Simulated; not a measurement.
# Ca3NCl, PBE: a self-consistent calculation at fixed positions

Program: an electronic-structure code (development build), plane waves with its own PAW datasets. The cell is a known structure type with other elements put in, then strained and with its atoms displaced. It was generated, and needn't be a real material.

## Input

Lengths are in Å, energies in eV and positions fractional. Keys for the starting density, mixing and convergence are left out.

```yaml
crystal:
  lattice:
    - [4.777689, -0.049758, 0.022264]
    - [-0.049758, 4.793503, -0.039434]
    - [0.022264, -0.039434, 4.811111]
  atoms:
    - { symbol: Ca, position: [0.9965, 0.491213, 0.516672] }
    - { symbol: Ca, position: [0.490959, 0.009111, 0.504043] }
    - { symbol: Ca, position: [0.491825, 0.49196, 0.998194] }
    - { symbol: "N", position: [0.495284, 0.495526, 0.493929] }
    - { symbol: Cl, position: [0.002873, 0.000532, 0.990024] }
kpoints:
  mp_grid: { grid: [4, 4, 4], shift: [0.5, 0.0, 0.0] }
magnetization:
  spin_polarized: false
scf:
  occupations: { method: gaussian, width: 0.255 }
  lower_state_search: "off"
hamiltonian:
  pseudopotentials: { kind: paw }
  xc: pbe
basis:
  ecutwfc: 420
```

## Result

- Free energy: -6917.9136 eV per cell, -1383.5827 eV per atom (its zero depends on the PAW datasets)
- Energy extrapolated to zero smearing: -6917.8679 eV per cell
- Valence electrons: 42
- k-points at the start of the run: 32
- Spin: not polarised

Electrons near each atom are the smooth valence density's integral over a sphere (radii in Å: Ca 1.40, N 1.02, Cl 1.28). The spheres may overlap, only waves up to 11 Å⁻¹ are summed, and the values aren't ionic charges.

| Atom | Electrons |
|---|---|
| Ca 1 | 8.59 |
| Ca 2 | 8.59 |
| Ca 3 | 8.58 |
| N 4 | 4.79 |
| Cl 5 | 6.13 |

Long-wave Fourier components of the smooth valence density, as its integral over the cell times exp(-iG·r), in electrons:

| h k l | d, Å | Re | Im |
|---|---|---|---|
| 0 0 1 | 4.811 | -6.79 | 1.22 |
| 0 1 0 | 4.792 | -6.80 | -1.38 |
| 1 0 0 | 4.777 | -6.78 | -0.88 |
| 0 1 -1 | 3.423 | 1.78 | 0.64 |
| 1 -1 0 | 3.419 | 1.90 | -0.56 |
| 1 0 1 | 3.405 | 1.87 | 0.77 |
| 1 0 -1 | 3.374 | 1.86 | -0.87 |
| 0 1 1 | 3.368 | 1.84 | 0.33 |
| 1 1 0 | 3.349 | 1.79 | 0.30 |
| 1 -1 1 | 2.811 | 15.7 | -0.17 |
| 1 -1 -1 | 2.763 | 15.4 | 0.93 |
| 1 1 -1 | 2.755 | 15.3 | 1.22 |
| 1 1 1 | 2.742 | 15.3 | 0.12 |
| 0 0 2 | 2.405 | 18.8 | -0.58 |

This state isn't known to be the ground state.
